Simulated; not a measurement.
# Tl4Au4P4Se12, PBE: a self-consistent calculation at fixed positions

Program: an electronic-structure code (development build), plane waves with its own PAW datasets. The cell is strained, with displaced atoms. It was generated, and needn't be a real material.

## Input

Lengths are in Å, energies in eV and positions fractional. Keys for the starting density, mixing and convergence are left out.

```yaml
crystal:
  lattice:
    - [4.034074, 7.085219, -7.207619]
    - [6.012813, -3.626599, -0.019015]
    - [-1.808878, -3.504503, -7.135544]
  atoms:
    - { symbol: Tl, position: [0.024143, 0.318879, 0.735339] }
    - { symbol: Tl, position: [0.536082, 0.831202, 0.229927] }
    - { symbol: Tl, position: [0.482294, 0.178083, 0.779612] }
    - { symbol: Tl, position: [0.970436, 0.671304, 0.246074] }
    - { symbol: Au, position: [0.117824, 0.906524, 0.894246] }
    - { symbol: Au, position: [0.639128, 0.4088, 0.370833] }
    - { symbol: Au, position: [0.373282, 0.622182, 0.607257] }
    - { symbol: Au, position: [0.878843, 0.162989, 0.114714] }
    - { symbol: P, position: [0.213171, 0.234766, 0.155136] }
    - { symbol: P, position: [0.667378, 0.704751, 0.684475] }
    - { symbol: P, position: [0.32952, 0.298236, 0.371044] }
    - { symbol: P, position: [0.819929, 0.803373, 0.848763] }
    - { symbol: Se, position: [0.200785, 0.505563, 0.995366] }
    - { symbol: Se, position: [0.729202, 0.979457, 0.481541] }
    - { symbol: Se, position: [0.266425, 0.031604, 0.506548] }
    - { symbol: Se, position: [0.782822, 0.553716, 0.021107] }
    - { symbol: Se, position: [0.497248, 0.307358, 0.161984] }
    - { symbol: Se, position: [0.97982, 0.79965, 0.664335] }
    - { symbol: Se, position: [0.264409, 0.959058, 0.054813] }
    - { symbol: Se, position: [0.763412, 0.433289, 0.551477] }
    - { symbol: Se, position: [0.988776, 0.20544, 0.288719] }
    - { symbol: Se, position: [0.492331, 0.732343, 0.78959] }
    - { symbol: Se, position: [0.254231, 0.582205, 0.408763] }
    - { symbol: Se, position: [0.739839, 0.031243, 0.935319] }
kpoints:
  mp_grid: { grid: [2, 3, 3], shift: [0.5, 0.5, 0.0] }
magnetization:
  spin_polarized: false
scf:
  occupations: { method: cold, width: 0.0839 }
  lower_state_search: "off"
hamiltonian:
  pseudopotentials: { kind: paw }
  xc: pbe
basis:
  ecutwfc: 420
```

## Result

- Free energy: -167023.4283 eV per cell, -6959.3095 eV per atom (its zero depends on the PAW datasets)
- Energy extrapolated to zero smearing: -167023.4283 eV per cell
- Valence electrons: 340
- k-points at the start of the run: 9
- Spin: not polarised

Electrons near each atom are the smooth valence density's integral over a sphere (radii in Å: Tl 1.40, Au 1.40, P 1.39, Se 1.40). The spheres may overlap, only waves up to 11 Å⁻¹ are summed, and the values aren't ionic charges.

| Atom | Electrons |
|---|---|
| Tl 1 | 11.12 |
| Tl 2 | 11.14 |
| Tl 3 | 11.14 |
| Tl 4 | 11.18 |
| Au 5 | 17.83 |
| Au 6 | 17.95 |
| Au 7 | 18.02 |
| Au 8 | 18.19 |
| P 9 | 4.76 |
| P 10 | 5.11 |
| P 11 | 5.02 |
| P 12 | 5.76 |
| Se 13 | 14.96 |
| Se 14 | 14.86 |
| Se 15 | 15.03 |
| Se 16 | 15.09 |
| Se 17 | 15.06 |
| Se 18 | 15.19 |
| Se 19 | 15.30 |
| Se 20 | 15.24 |
| Se 21 | 15.56 |
| Se 22 | 15.59 |
| Se 23 | 15.27 |
| Se 24 | 15.51 |

Long-wave Fourier components of the smooth valence density, as its integral over the cell times exp(-iG·r), in electrons:

| h k l | d, Å | Re | Im |
|---|---|---|---|
| 1 0 0 | 10.618 | 3.46 | 5.13 |
| 0 0 1 | 7.952 | 5.55 | -7.12 |
| 1 0 1 | 7.159 | 30.4 | -4.26 |
| 0 1 0 | 7.016 | 0.77 | 3.95 |
| 1 -1 0 | 5.922 | -3.89 | 2.71 |
| 1 0 -1 | 5.787 | 11.6 | 1.00 |
| 1 1 0 | 5.787 | 39.3 | -8.77 |
| 0 1 1 | 5.366 | -16.9 | 7.04 |
| 2 0 0 | 5.309 | -22.6 | 7.58 |
| 0 1 -1 | 5.162 | 67.3 | -17.1 |
| 1 1 1 | 5.057 | -12.8 | -1.83 |
| 1 -1 1 | 4.966 | -4.44 | 0.52 |
| 2 0 1 | 4.942 | 7.75 | 0.23 |
| 1 -1 -1 | 4.560 | -0.31 | -6.25 |

This state isn't known to be the ground state.
